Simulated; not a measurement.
# LiRhF6, LDA with spin-orbit coupling: a self-consistent calculation at fixed positions

Program: an electronic-structure code (development build), plane waves with its own PAW datasets. The cell is strained, with displaced atoms. It was generated, and needn't be a real material.

## Input

Lengths are in Å, energies in eV and positions fractional. Keys for the starting density, mixing and convergence are left out.

```yaml
crystal:
  lattice:
    - [2.512935, 4.350239, -0.00398]
    - [-2.505102, 4.345717, 0.004237]
    - [-0.010008, -2.898518, 4.526043]
  atoms:
    - { symbol: Li, position: [0.489405, 0.519023, 0.50674] }
    - { symbol: Rh, position: [0.00522, 0.998717, 0.98511], spin: 1, spin_axis: [-0.32655, 0.46613, -0.82224] }
    - { symbol: F, position: [0.220555, 0.898077, 0.756395] }
    - { symbol: F, position: [0.632663, 0.241906, 0.751772] }
    - { symbol: F, position: [0.886694, 0.633621, 0.755777] }
    - { symbol: F, position: [0.785191, 0.107835, 0.246244] }
    - { symbol: F, position: [0.367298, 0.769011, 0.240575] }
    - { symbol: F, position: [0.111212, 0.366657, 0.234921] }
kpoints:
  mp_grid: { grid: [4, 4, 4], shift: [0.0, 0.5, 0.5] }
magnetization:
  noncollinear: true
  spin_orbit: true
scf:
  occupations: { method: fermi_dirac, width: 0.0137 }
hamiltonian:
  pseudopotentials: { kind: paw_fr }
  xc: lda
basis:
  ecutwfc: 420
```

## Result

- Free energy: -11242.0006 eV per cell, -1405.2501 eV per atom (its zero depends on the PAW datasets)
- Energy extrapolated to zero smearing: -11241.9993 eV per cell
- Valence electrons: 62
- k-points at the start of the run: 64
- Spin: spinor wavefunctions
- Total spin moment of the cell: about (-0.6, -0.1, -1.9) μB

Electrons near each atom are the smooth valence density's integral over a sphere (radii in Å: Li 1.40, Rh 1.40, F 0.96). The spheres may overlap, only waves up to 11 Å⁻¹ are summed, and the values aren't ionic charges. The spin moments are the program's own, under a smooth weight round each atom that overlaps its neighbours', so an atom can show some of a neighbour's spin and they needn't add up to the total.

| Atom | Electrons | Spin moment (x, y, z), μB |
|---|---|---|
| Li 1 | 3.32 | -0.01, 0.00, -0.02 |
| Rh 2 | 17.57 | -0.30, -0.05, -0.99 |
| F 3 | 6.74 | -0.09, -0.01, -0.27 |
| F 4 | 6.66 | -0.05, -0.01, -0.18 |
| F 5 | 6.66 | -0.06, -0.01, -0.18 |
| F 6 | 6.64 | -0.06, -0.01, -0.20 |
| F 7 | 6.65 | -0.05, -0.01, -0.17 |
| F 8 | 6.66 | -0.06, -0.01, -0.18 |

Long-wave Fourier components of the smooth valence density, as the integral over the cell of the density times exp(-iG·r), in electrons:

| h k l | d, Å | Re | Im |
|---|---|---|---|
| 0 0 1 | 4.526 | 12.6 | 1.29 |
| 1 1 -1 | 4.141 | 12.9 | -1.77 |
| 0 1 0 | 4.140 | 13.0 | 0.12 |
| 1 0 0 | 4.139 | 14.0 | -0.49 |
| 1 0 -1 | 3.667 | 18.9 | -1.54 |
| 1 1 0 | 3.662 | 19.0 | -1.05 |
| 0 1 -1 | 3.654 | 17.7 | -0.77 |
| 0 1 1 | 2.678 | 7.21 | 0.50 |
| 1 1 -2 | 2.676 | 6.55 | -1.78 |
| 1 0 1 | 2.672 | 7.21 | -0.05 |
| 2 1 -1 | 2.512 | -4.19 | -0.72 |
| 1 -1 0 | 2.509 | -1.75 | -0.32 |
| 1 2 -1 | 2.508 | -3.03 | -0.47 |
| 1 0 -2 | 2.307 | 4.31 | -2.01 |

This state isn't known to be the ground state.
